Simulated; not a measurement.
# Yb6Mg5Au4, PBE: a self-consistent calculation at fixed positions

Program: an electronic-structure code (development build), plane waves with its own PAW datasets. The system is an isolated atom, molecule or cluster in a periodic box.

## Input

Lengths are in Å, energies in eV and positions fractional. Keys for the starting density, mixing and convergence are left out.

```yaml
crystal:
  lattice:
    - [13.162593, 0.0, 0.0]
    - [0.0, 13.79323, 0.0]
    - [0.0, 0.0, 13.042004]
  atoms:
    - { symbol: Yb, position: [0.714582379, 0.438202767, 0.343335722] }
    - { symbol: Mg, position: [0.353143395, 0.264074393, 0.401296121] }
    - { symbol: Au, position: [0.546111058, 0.31611943, 0.435608069] }
    - { symbol: Au, position: [0.401271322, 0.62495139, 0.410569771] }
    - { symbol: Au, position: [0.418116555, 0.496190559, 0.692247111] }
    - { symbol: Yb, position: [0.447671469, 0.447537165, 0.279285209] }
    - { symbol: Yb, position: [0.688956547, 0.341899664, 0.617432136] }
    - { symbol: Yb, position: [0.276726535, 0.468248597, 0.508185978] }
    - { symbol: Mg, position: [0.523879341, 0.500718661, 0.513490972] }
    - { symbol: Mg, position: [0.442018773, 0.31655648, 0.615896429] }
    - { symbol: Au, position: [0.723273465, 0.551230008, 0.542782333] }
    - { symbol: Yb, position: [0.62330374, 0.681445302, 0.385871217] }
    - { symbol: Yb, position: [0.450549307, 0.700535704, 0.616993254] }
    - { symbol: Mg, position: [0.698001738, 0.735925607, 0.618364016] }
    - { symbol: Mg, position: [0.613523531, 0.548371788, 0.720714791] }
kpoints:
  mp_grid: { grid: [1, 1, 1], shift: [0.0, 0.0, 0.0] }
magnetization:
  spin_polarized: false
scf:
  occupations: { method: gaussian, width: 0.0398 }
  lower_state_search: "off"
hamiltonian:
  pseudopotentials: { kind: paw }
  xc: pbe
total_charge: 1
basis:
  ecutwfc: 420
```

## Result

- Free energy: -144980.7873 eV per cell, -9665.3858 eV per atom (its zero depends on the PAW datasets)
- Energy extrapolated to zero smearing: -144980.7760 eV per cell
- Valence electrons: 269
- k-points at the start of the run: 1
- Spin: not polarised

Electrons near each atom are the smooth valence density's integral over a sphere (radii in Å: Yb 1.40, Mg 1.40, Au 1.40). The spheres may overlap, only waves up to 11 Å⁻¹ are summed, and the values aren't ionic charges.

| Atom | Electrons |
|---|---|
| Yb 1 | 22.01 |
| Mg 2 | 8.84 |
| Au 3 | 17.88 |
| Au 4 | 17.84 |
| Au 5 | 17.85 |
| Yb 6 | 22.02 |
| Yb 7 | 22.01 |
| Yb 8 | 22.01 |
| Mg 9 | 9.13 |
| Mg 10 | 8.90 |
| Au 11 | 17.87 |
| Yb 12 | 22.02 |
| Yb 13 | 22.02 |
| Mg 14 | 8.81 |
| Mg 15 | 8.90 |

Long-wave Fourier components of the smooth valence density, as its integral over the cell times exp(-iG·r), in electrons:

| h k l | d, Å | Re | Im |
|---|---|---|---|
| 0 1 0 | 13.793 | -178 | -1.46 |
| 1 0 0 | 13.163 | -166 | 32.4 |
| 0 0 1 | 13.042 | -183 | -2.29 |
| 1 1 0 | 9.523 | 100 | -21.5 |
| 1 -1 0 | 9.523 | 107 | -11.4 |
| 0 1 1 | 9.476 | 103 | 5.24 |
| 0 1 -1 | 9.476 | 127 | -7.75 |
| 1 0 1 | 9.264 | 105 | -19.1 |
| 1 0 -1 | 9.264 | 107 | -23.7 |
| 1 1 1 | 7.691 | -50.3 | 19.0 |
| 1 1 -1 | 7.691 | -62.6 | 11.2 |
| 1 -1 1 | 7.691 | -77.4 | -5.61 |
| 1 -1 -1 | 7.691 | -48.9 | 16.3 |
| 0 2 0 | 6.897 | 24.5 | 14.8 |

This state isn't known to be the ground state.
